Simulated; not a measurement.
# AgLi2Pb, PBEsol: a self-consistent calculation at fixed positions

Program: an electronic-structure code (development build), plane waves with its own PAW datasets. The cell is strained, with displaced atoms. It was generated, and needn't be a real material.

## Input

Lengths are in Å, energies in eV and positions fractional. Keys for the starting density, mixing and convergence are left out.

```yaml
crystal:
  lattice:
    - [0.077416, 3.50474, 3.40006]
    - [3.410674, 0.036578, 3.440897]
    - [3.414413, 3.549317, 0.032839]
  atoms:
    - { symbol: Ag, position: [0.773714, 0.772423, 0.761113] }
    - { symbol: Li, position: [0.235089, 0.235996, 0.288844] }
    - { symbol: Pb, position: [0.019814, 0.996363, 0.993405] }
    - { symbol: Li, position: [0.509644, 0.482741, 0.497971] }
kpoints:
  mp_grid: { grid: [5, 5, 5], shift: [0.0, 0.5, 0.0] }
magnetization:
  spin_polarized: false
scf:
  occupations: { method: methfessel_paxton, width: 0.018 }
  lower_state_search: "off"
hamiltonian:
  pseudopotentials: { kind: paw }
  xc: pbesol
basis:
  ecutwfc: 420
```

## Result

- Free energy: -19684.1553 eV per cell, -4921.0388 eV per atom (its zero depends on the PAW datasets)
- Energy extrapolated to zero smearing: -19684.1553 eV per cell
- Valence electrons: 39
- k-points at the start of the run: 63
- Spin: not polarised

Electrons near each atom are the smooth valence density's integral over a sphere (radii in Å: Ag 1.40, Li 1.40, Pb 1.40). The spheres may overlap, only waves up to 11 Å⁻¹ are summed, and the values aren't ionic charges.

| Atom | Electrons |
|---|---|
| Ag 1 | 18.03 |
| Li 2 | 2.59 |
| Pb 3 | 12.08 |
| Li 4 | 2.54 |

Long-wave Fourier components of the smooth valence density, as the integral over the cell of the density times exp(-iG·r), in electrons:

| h k l | d, Å | Re | Im |
|---|---|---|---|
| 1 1 1 | 4.015 | 2.34 | -12.6 |
| 0 0 1 | 3.962 | 7.93 | 13.2 |
| 0 1 0 | 3.959 | 9.71 | 12.6 |
| 1 0 0 | 3.894 | 9.64 | 11.5 |
| 1 0 1 | 3.508 | -4.96 | 2.52 |
| 1 1 0 | 3.403 | -4.71 | 2.82 |
| 0 1 1 | 3.373 | -4.97 | 3.94 |
| 1 1 2 | 2.460 | 18.7 | -4.91 |
| 0 1 -1 | 2.446 | 19.5 | -0.17 |
| 2 1 1 | 2.439 | 18.1 | -6.13 |
| 1 2 1 | 2.422 | 18.1 | -4.91 |
| 1 -1 0 | 2.403 | 19.2 | -1.17 |
| 1 0 -1 | 2.370 | 18.7 | -1.31 |
| 2 1 2 | 2.119 | 7.67 | 5.32 |

This state isn't known to be the ground state.
